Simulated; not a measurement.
# Mn2Se4, RPBE: a self-consistent calculation at fixed positions

Program: an electronic-structure code (development build), plane waves with its own PAW datasets. The cell is a known structure type with other elements put in, at an estimated volume. It was generated, and needn't be a real material.

## Input

Lengths are in Å, energies in eV and positions fractional. Keys for the starting density, mixing and convergence are left out.

```yaml
crystal:
  lattice:
    - [4.82651966, 0.0, 0.0]
    - [0.0, 5.82877317, 0.0]
    - [0.0, 0.0, 3.61116161]
  atoms:
    - { symbol: Mn, position: [0.0, 0.0, 0.0], spin: 4.5, spin_axis: [0.0, 0.0, 1.0] }
    - { symbol: Mn, position: [0.5, 0.5, 0.5], spin: -4.5, spin_axis: [0.0, 0.0, 1.0] }
    - { symbol: Se, position: [0.2138, 0.3694, 0.0] }
    - { symbol: Se, position: [0.7862, 0.6306, 0.0] }
    - { symbol: Se, position: [0.7138, 0.1306, 0.5] }
    - { symbol: Se, position: [0.2862, 0.8694, 0.5] }
kpoints:
  mp_grid: { grid: [4, 3, 5], shift: [0.0, 0.5, 0.0] }
magnetization:
  noncollinear: true
  spin_orbit: false
scf:
  occupations: { method: fermi_dirac, width: 0.0616 }
hamiltonian:
  pseudopotentials: { kind: paw }
  xc: rpbe
basis:
  ecutwfc: 420
```

## Result

- Free energy: -29709.0798 eV per cell, -4951.5133 eV per atom (its zero depends on the PAW datasets)
- Energy extrapolated to zero smearing: -29709.0647 eV per cell
- Valence electrons: 94
- k-points at the start of the run: 18
- Spin: spinor wavefunctions
- Total spin moment of the cell: about (0.0, 0.0, 0.0) μB

Electrons near each atom are the smooth valence density's integral over a sphere (radii in Å: Mn 1.40, Se 1.40). The spheres may overlap, only waves up to 11 Å⁻¹ are summed, and the values aren't ionic charges. The spin moments are the program's own, under a smooth weight round each atom that overlaps its neighbours', so an atom can show some of a neighbour's spin and they needn't add up to the total.

| Atom | Electrons | Spin moment (x, y, z), μB |
|---|---|---|
| Mn 1 | 14.98 | 0.00, 0.00, 1.49 |
| Mn 2 | 14.98 | 0.00, 0.00, -1.49 |
| Se 3 | 15.21 | 0.00, 0.00, 0.00 |
| Se 4 | 15.21 | 0.00, 0.00, 0.00 |
| Se 5 | 15.21 | 0.00, 0.00, 0.00 |
| Se 6 | 15.21 | 0.00, 0.00, 0.00 |

Long-wave Fourier components of the smooth valence density, as the integral over the cell of the density times exp(-iG·r), in electrons:

| h k l | d, Å | Re | Im |
|---|---|---|---|
| 1 1 0 | 3.717 | 15.8 | 0.00 |
| 1 -1 0 | 3.717 | 15.8 | 0.00 |
| 0 1 1 | 3.070 | -8.80 | 0.00 |
| 0 1 -1 | 3.070 | -8.80 | 0.00 |
| 0 2 0 | 2.914 | 17.4 | 0.00 |
| 1 0 1 | 2.891 | 30.0 | 0.00 |
| 1 0 -1 | 2.891 | 30.0 | 0.00 |
| 1 1 1 | 2.590 | -27.9 | 0.00 |
| 1 1 -1 | 2.590 | -27.9 | 0.00 |
| 1 -1 1 | 2.590 | 27.9 | 0.00 |
| 1 -1 -1 | 2.590 | 27.9 | 0.00 |
| 1 2 0 | 2.495 | 36.9 | 0.00 |
| 1 -2 0 | 2.495 | -36.9 | 0.00 |
| 2 0 0 | 2.413 | -15.6 | 0.00 |

This state isn't known to be the ground state.
